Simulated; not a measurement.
# Hg4Cd4Br4Se4, r2SCAN: a self-consistent calculation at fixed positions

Program: an electronic-structure code (development build), plane waves with its own PAW datasets. The cell is a known structure type with other elements put in, at an estimated volume. It was generated, and needn't be a real material.

## Input

Lengths are in Å, energies in eV and positions fractional. Keys for the starting density, mixing and convergence are left out.

```yaml
crystal:
  lattice:
    - [9.206555, 0.0, 0.0]
    - [4.603277, -9.389805, 0.0]
    - [0.0, 0.0, -4.713868]
  atoms:
    - { symbol: Hg, position: [0.7382, 0.0, 0.5] }
    - { symbol: Hg, position: [0.2618, 0.0, 0.5] }
    - { symbol: Hg, position: [0.8529, 0.2942, 0.5] }
    - { symbol: Hg, position: [0.1471, 0.7058, 0.5] }
    - { symbol: Cd, position: [0.5736, 0.2794, 0.0] }
    - { symbol: Cd, position: [0.4264, 0.7206, 0.0] }
    - { symbol: Cd, position: [0.853, 0.7206, 0.0] }
    - { symbol: Cd, position: [0.147, 0.2794, 0.0] }
    - { symbol: Br, position: [0.7525, 0.495, 0.0] }
    - { symbol: Br, position: [0.2475, 0.505, 0.0] }
    - { symbol: Br, position: [0.5, 0.0, 0.0] }
    - { symbol: Br, position: [0.0, 0.0, 0.0] }
    - { symbol: Se, position: [0.6078, 0.2586, 0.5] }
    - { symbol: Se, position: [0.3922, 0.7414, 0.5] }
    - { symbol: Se, position: [0.8664, 0.7414, 0.5] }
    - { symbol: Se, position: [0.1336, 0.2586, 0.5] }
kpoints:
  mp_grid: { grid: [2, 2, 4], shift: [0.0, 0.0, 0.0] }
magnetization:
  spin_polarized: false
scf:
  occupations: { method: fermi_dirac }
  lower_state_search: "off"
hamiltonian:
  pseudopotentials: { kind: paw }
  xc: r2scan
basis:
  ecutwfc: 500
```

## Result

- Free energy: -121468.4352 eV per cell, -7591.7772 eV per atom (its zero depends on the PAW datasets)
- Energy extrapolated to zero smearing: -121468.3402 eV per cell
- Valence electrons: 252
- k-points at the start of the run: 9
- Spin: not polarised

Electrons near each atom are the smooth valence density's integral over a sphere (radii in Å: Hg 1.40, Cd 1.40, Br 1.40, Se 1.40). The spheres may overlap, only waves up to 11 Å⁻¹ are summed, and the values aren't ionic charges.

| Atom | Electrons |
|---|---|
| Hg 1 | 18.70 |
| Hg 2 | 18.70 |
| Hg 3 | 18.72 |
| Hg 4 | 18.72 |
| Cd 5 | 18.91 |
| Cd 6 | 18.91 |
| Cd 7 | 18.91 |
| Cd 8 | 18.91 |
| Br 9 | 6.10 |
| Br 10 | 6.10 |
| Br 11 | 6.06 |
| Br 12 | 6.07 |
| Se 13 | 15.47 |
| Se 14 | 15.47 |
| Se 15 | 15.47 |
| Se 16 | 15.47 |

Long-wave Fourier components of the smooth valence density, as its integral over the cell times exp(-iG·r), in electrons:

| h k l | d, Å | Re | Im |
|---|---|---|---|
| 0 1 0 | 9.390 | 10.2 | 0.00 |
| 1 0 0 | 8.267 | 5.59 | 0.00 |
| 1 1 0 | 8.267 | 5.59 | 0.00 |
| 1 2 0 | 5.177 | -17.1 | 0.00 |
| 1 -1 0 | 5.177 | -17.1 | 0.00 |
| 0 0 1 | 4.714 | -32.3 | 0.00 |
| 0 2 0 | 4.695 | -90.9 | 0.00 |
| 2 1 0 | 4.603 | -91.9 | 0.00 |
| 0 1 1 | 4.213 | -31.2 | 0.00 |
| 0 1 -1 | 4.213 | -31.2 | 0.00 |
| 2 0 0 | 4.133 | -25.5 | 0.00 |
| 2 2 0 | 4.133 | -25.5 | 0.00 |
| 1 1 1 | 4.095 | -22.3 | 0.00 |
| 1 1 -1 | 4.095 | -22.3 | 0.00 |

This state isn't known to be the ground state.
